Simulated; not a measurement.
# HoBAu3, PBEsol with spin-orbit coupling: a self-consistent calculation at fixed positions

Program: an electronic-structure code (development build), plane waves with its own PAW datasets. The cell is a known structure type with other elements put in, then strained and with its atoms displaced. It was generated, and needn't be a real material.

## Input

Lengths are in Å, energies in eV and positions fractional. Keys for the starting density, mixing and convergence are left out.

```yaml
crystal:
  lattice:
    - [4.388248, 0.03108, 0.064428]
    - [0.03108, 4.354719, 0.015692]
    - [0.064428, 0.015692, 4.467238]
  atoms:
    - { symbol: Ho, position: [0.975299, 0.003273, 0.994567], spin: 4, spin_axis: [0.99987, 0.00708, 0.01468] }
    - { symbol: B, position: [0.508339, 0.503598, 0.462611] }
    - { symbol: Au, position: [0.99205, 0.493068, 0.521504] }
    - { symbol: Au, position: [0.512928, 0.998724, 0.487308] }
    - { symbol: Au, position: [0.484756, 0.487272, 0.028096] }
kpoints:
  mp_grid: { grid: [4, 4, 4], shift: [0.5, 0.5, 0.0] }
magnetization:
  noncollinear: true
  spin_orbit: true
scf:
  occupations: { method: fermi_dirac }
hamiltonian:
  pseudopotentials: { kind: paw_fr }
  xc: pbesol
basis:
  ecutwfc: 420
```

## Result

- Free energy: -50506.1565 eV per cell, -10101.2313 eV per atom (its zero depends on the PAW datasets)
- Energy extrapolated to zero smearing: -50506.0815 eV per cell
- Valence electrons: 81
- k-points at the start of the run: 64
- Spin: spinor wavefunctions
- Total spin moment of the cell: about (2.8, 0.9, -1.7) μB

Electrons near each atom are the smooth valence density's integral over a sphere (radii in Å: Ho 1.40, B 1.15, Au 1.40). The spheres may overlap, only waves up to 11 Å⁻¹ are summed, and the values aren't ionic charges. The spin moments are the program's own, under a smooth weight round each atom that overlaps its neighbours', so an atom can show some of a neighbour's spin and they needn't add up to the total.

| Atom | Electrons | Spin moment (x, y, z), μB |
|---|---|---|
| Ho 1 | 18.87 | 2.65, 0.86, -1.62 |
| B 2 | 3.29 | 0.00, 0.00, 0.00 |
| Au 3 | 18.04 | 0.00, 0.00, 0.00 |
| Au 4 | 18.07 | 0.00, 0.00, 0.00 |
| Au 5 | 18.11 | 0.00, 0.00, 0.00 |

Long-wave Fourier components of the smooth valence density, as its integral over the cell times exp(-iG·r), in electrons:

| h k l | d, Å | Re | Im |
|---|---|---|---|
| 0 0 1 | 4.466 | -0.53 | -1.73 |
| 1 0 0 | 4.386 | -0.56 | 3.22 |
| 0 1 0 | 4.354 | -0.40 | -2.02 |
| 1 0 1 | 3.176 | 3.01 | 4.97 |
| 0 1 1 | 3.128 | 3.20 | -0.50 |
| 1 1 0 | 3.112 | 2.94 | 3.61 |
| 0 1 -1 | 3.107 | 3.33 | -1.21 |
| 1 0 -1 | 3.085 | 3.49 | -6.15 |
| 1 -1 0 | 3.069 | 2.98 | 3.55 |
| 1 1 1 | 2.584 | 41.0 | 1.47 |
| 1 -1 1 | 2.548 | 40.1 | -0.72 |
| 1 1 -1 | 2.523 | 39.2 | 5.65 |
| 1 -1 -1 | 2.511 | 39.4 | 3.56 |
| 0 0 2 | 2.233 | 35.2 | -2.76 |

This state isn't known to be the ground state. An open f shell has many self-consistent states, and a run often ends in a higher one.
